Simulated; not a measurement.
# GeSrP2O8, RPBE with spin-orbit coupling: a self-consistent calculation at fixed positions

Program: an electronic-structure code (development build), plane waves with its own PAW datasets. The cell is strained, with displaced atoms. It was generated, and needn't be a real material.

## Input

Lengths are in Å, energies in eV and positions fractional. Keys for the starting density, mixing and convergence are left out.

```yaml
crystal:
  lattice:
    - [4.035518, 2.578487, -0.008391]
    - [4.041208, -2.587314, 0.005584]
    - [0.537717, 0.019633, -7.562995]
  atoms:
    - { symbol: Ge, position: [0.021453, 0.990641, 0.986925] }
    - { symbol: Sr, position: [0.989144, 0.991643, 0.510483] }
    - { symbol: P, position: [0.377586, 0.358224, 0.795058] }
    - { symbol: P, position: [0.648889, 0.638095, 0.204005] }
    - { symbol: O, position: [0.199293, 0.259372, 0.944081] }
    - { symbol: O, position: [0.750826, 0.76463, 0.033661] }
    - { symbol: O, position: [0.328174, 0.283417, 0.615162] }
    - { symbol: O, position: [0.681259, 0.6918, 0.405067] }
    - { symbol: O, position: [0.752419, 0.218229, 0.809703] }
    - { symbol: O, position: [0.775224, 0.279757, 0.192062] }
    - { symbol: O, position: [0.2716, 0.753983, 0.201199] }
    - { symbol: O, position: [0.253049, 0.729906, 0.805405] }
kpoints:
  mp_grid: { grid: [4, 4, 3], shift: [0.0, 0.0, 0.5] }
magnetization:
  noncollinear: true
  spin_orbit: true
scf:
  occupations: { method: fermi_dirac }
hamiltonian:
  pseudopotentials: { kind: paw_fr }
  xc: rpbe
total_charge: 1
basis:
  ecutwfc: 420
```

## Result

- Free energy: -13935.4863 eV per cell, -1161.2905 eV per atom (its zero depends on the PAW datasets)
- Energy extrapolated to zero smearing: -13935.3914 eV per cell
- Valence electrons: 81
- k-points at the start of the run: 26
- Spin: spinor wavefunctions, with every site's spin moment under 0.01 μB

Electrons near each atom are the smooth valence density's integral over a sphere (radii in Å: Ge 1.40, Sr 1.40, P 1.39, O 0.95). The spheres may overlap, only waves up to 11 Å⁻¹ are summed, and the values aren't ionic charges.

| Atom | Electrons |
|---|---|
| Ge 1 | 13.80 |
| Sr 2 | 7.91 |
| P 3 | 9.03 |
| P 4 | 8.75 |
| O 5 | 5.93 |
| O 6 | 5.85 |
| O 7 | 5.87 |
| O 8 | 5.72 |
| O 9 | 5.83 |
| O 10 | 5.81 |
| O 11 | 5.73 |
| O 12 | 5.83 |

Long-wave Fourier components of the smooth valence density, as its integral over the cell times exp(-iG·r), in electrons:

| h k l | d, Å | Re | Im |
|---|---|---|---|
| 0 0 1 | 7.563 | 16.3 | 2.87 |
| 0 1 0 | 4.354 | 10.8 | 0.79 |
| 1 0 0 | 4.343 | 10.9 | -0.40 |
| 1 1 0 | 4.028 | 18.4 | -2.26 |
| 1 0 1 | 3.838 | 20.5 | -0.33 |
| 0 1 1 | 3.830 | 18.2 | 2.48 |
| 0 0 2 | 3.781 | 7.81 | 2.20 |
| 0 1 -1 | 3.719 | -5.74 | -2.52 |
| 1 0 -1 | 3.699 | -2.47 | -2.33 |
| 1 1 1 | 3.665 | -3.82 | -1.57 |
| 1 1 -1 | 3.454 | 18.0 | -2.38 |
| 1 0 2 | 2.915 | 13.6 | 3.21 |
| 0 1 2 | 2.904 | 12.2 | 2.67 |
| 1 1 2 | 2.861 | -4.82 | 0.38 |

A later search on this cell and these settings reached a state 1.5 meV per atom lower, so the state above isn't the ground state.
